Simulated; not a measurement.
# NaPb3Tl3Tb, PBE: a self-consistent calculation at fixed positions

Program: an electronic-structure code (development build), plane waves with its own PAW datasets. The cell is a stack of two films. It was generated, and needn't be a real material.

## Input

Lengths are in Å, energies in eV and positions fractional. Keys for the starting density, mixing and convergence are left out.

```yaml
crystal:
  lattice:
    - [4.839494, -0.103481, 0.133225]
    - [0.103481, -4.81771, 0.019787]
    - [0.293475, -0.043589, 10.417022]
  atoms:
    - { symbol: Na, position: [0.948913, 0.766766, 0.112886] }
    - { symbol: Pb, position: [0.940549, 0.294308, 0.356132] }
    - { symbol: Pb, position: [0.461548, 0.287078, 0.143068] }
    - { symbol: Pb, position: [0.505155, 0.890801, 0.34921] }
    - { symbol: Tl, position: [0.837995, 0.087478, 0.853097] }
    - { symbol: Tl, position: [0.344579, 0.113214, 0.613343] }
    - { symbol: Tl, position: [0.337248, 0.630224, 0.825342] }
    - { symbol: Tb, position: [0.846189, 0.612159, 0.624171] }
kpoints:
  mp_grid: { grid: [4, 4, 2], shift: [0.5, 0.0, 0.0] }
magnetization:
  spin_polarized: false
scf:
  occupations: { method: fermi_dirac }
  lower_state_search: "off"
hamiltonian:
  pseudopotentials: { kind: paw }
  xc: pbe
basis:
  ecutwfc: 420
```

## Result

- Free energy: -81477.0569 eV per cell, -10184.6321 eV per atom (its zero depends on the PAW datasets)
- Energy extrapolated to zero smearing: -81476.5808 eV per cell
- Valence electrons: 109
- k-points at the start of the run: 16
- Spin: not polarised

Electrons near each atom are the smooth valence density's integral over a sphere (radii in Å: Na 1.40, Pb 1.40, Tl 1.40, Tb 1.40). The spheres may overlap, only waves up to 11 Å⁻¹ are summed, and the values aren't ionic charges.

| Atom | Electrons |
|---|---|
| Na 1 | 8.26 |
| Pb 2 | 12.07 |
| Pb 3 | 12.02 |
| Pb 4 | 12.11 |
| Tl 5 | 11.26 |
| Tl 6 | 11.34 |
| Tl 7 | 11.30 |
| Tb 8 | 16.84 |

Long-wave Fourier components of the smooth valence density, as its integral over the cell times exp(-iG·r), in electrons:

| h k l | d, Å | Re | Im |
|---|---|---|---|
| 0 0 1 | 10.405 | -10.2 | 4.34 |
| 0 0 2 | 5.202 | -14.6 | -4.82 |
| 1 0 0 | 4.830 | -0.71 | 8.37 |
| 0 1 0 | 4.814 | 1.27 | -0.82 |
| 1 0 1 | 4.477 | -1.52 | 2.26 |
| 0 1 1 | 4.380 | -9.38 | -5.35 |
| 0 1 -1 | 4.359 | 10.7 | 5.27 |
| 1 0 -1 | 4.292 | -1.95 | -9.27 |
| 1 0 2 | 3.642 | 4.30 | 0.45 |
| 0 1 2 | 3.545 | 5.13 | 11.4 |
| 0 1 -2 | 3.522 | -2.89 | -11.1 |
| 1 1 0 | 3.485 | -12.8 | 1.37 |
| 0 0 3 | 3.468 | 2.55 | 1.93 |
| 1 0 -2 | 3.446 | 4.48 | 2.28 |

This state isn't known to be the ground state.
